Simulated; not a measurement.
# CuCrS2, a composed functional: a self-consistent calculation at fixed positions

Program: an electronic-structure code (development build), plane waves with its own PAW datasets. The cell is strained, with displaced atoms. It was generated, and needn't be a real material.

## Input

Lengths are in Å, energies in eV and positions fractional. Keys for the starting density, mixing and convergence are left out.

```yaml
crystal:
  lattice:
    - [3.515066, -0.072057, 0.016005]
    - [-1.819936, 3.070302, -0.041268]
    - [0.070255, -2.091613, 6.261538]
  atoms:
    - { symbol: Cu, position: [0.156111, 0.275274, 0.457874] }
    - { symbol: Cr, position: [0.964721, 0.943818, 0.997186] }
    - { symbol: S, position: [0.361272, 0.590694, 0.796452] }
    - { symbol: S, position: [0.714022, 0.434232, 0.204618] }
kpoints:
  mp_grid: { grid: [4, 4, 2], shift: [0, 0, 0] }
magnetization:
  spin_polarized: false
scf:
  occupations: { method: cold, width: 0.0183 }
hamiltonian:
  pseudopotentials: { kind: paw }
  xc: { exchange: pbesol, correlation: pbesol, exx: { coeff: 0.191 } }
basis:
  ecutwfc: 420
```

## Result

The hybrid ran on the mesh above. Its free energy and density were then corrected to a 6×6×3 mesh, by adding the change that a PBEsol run showed between the two meshes.

- Free energy: -11728.8230 eV per cell, -2932.2057 eV per atom (its zero depends on the PAW datasets)
- Valence electrons: 45
- k-points at the start of the run: 20
- Spin: not polarised

Electrons near each atom are the smooth valence density's integral over a sphere (radii in Å: Cu 1.40, Cr 1.40, S 1.32). The spheres may overlap, only waves up to 11 Å⁻¹ are summed, and the values aren't ionic charges.

| Atom | Electrons |
|---|---|
| Cu 1 | 18.53 |
| Cr 2 | 13.72 |
| S 3 | 5.64 |
| S 4 | 5.46 |

Long-wave Fourier components of the smooth valence density, as the integral over the cell of the density times exp(-iG·r), in electrons:

| h k l | d, Å | Re | Im |
|---|---|---|---|
| 0 0 1 | 6.238 | -1.72 | -4.39 |
| 0 0 2 | 3.119 | 17.7 | 7.83 |
| 1 -1 0 | 3.044 | 20.0 | 8.79 |
| 0 1 -1 | 3.003 | 15.9 | 16.3 |
| 1 -1 1 | 2.955 | -3.30 | -12.5 |
| 1 0 0 | 2.948 | 14.8 | -9.39 |
| 0 1 0 | 2.866 | 1.98 | -10.6 |
| 1 0 -1 | 2.848 | -0.26 | 16.5 |
| 0 1 -2 | 2.570 | 3.13 | -8.07 |
| 1 -1 -1 | 2.559 | -0.34 | -8.02 |
| 1 0 1 | 2.514 | 0.38 | 10.2 |
| 1 -1 2 | 2.407 | 10.0 | 12.0 |
| 1 0 -2 | 2.339 | 7.99 | -11.2 |
| 0 1 1 | 2.331 | 3.74 | 15.7 |

This state isn't known to be the ground state. Spin polarisation was switched off, and a magnetic state may lie much lower.
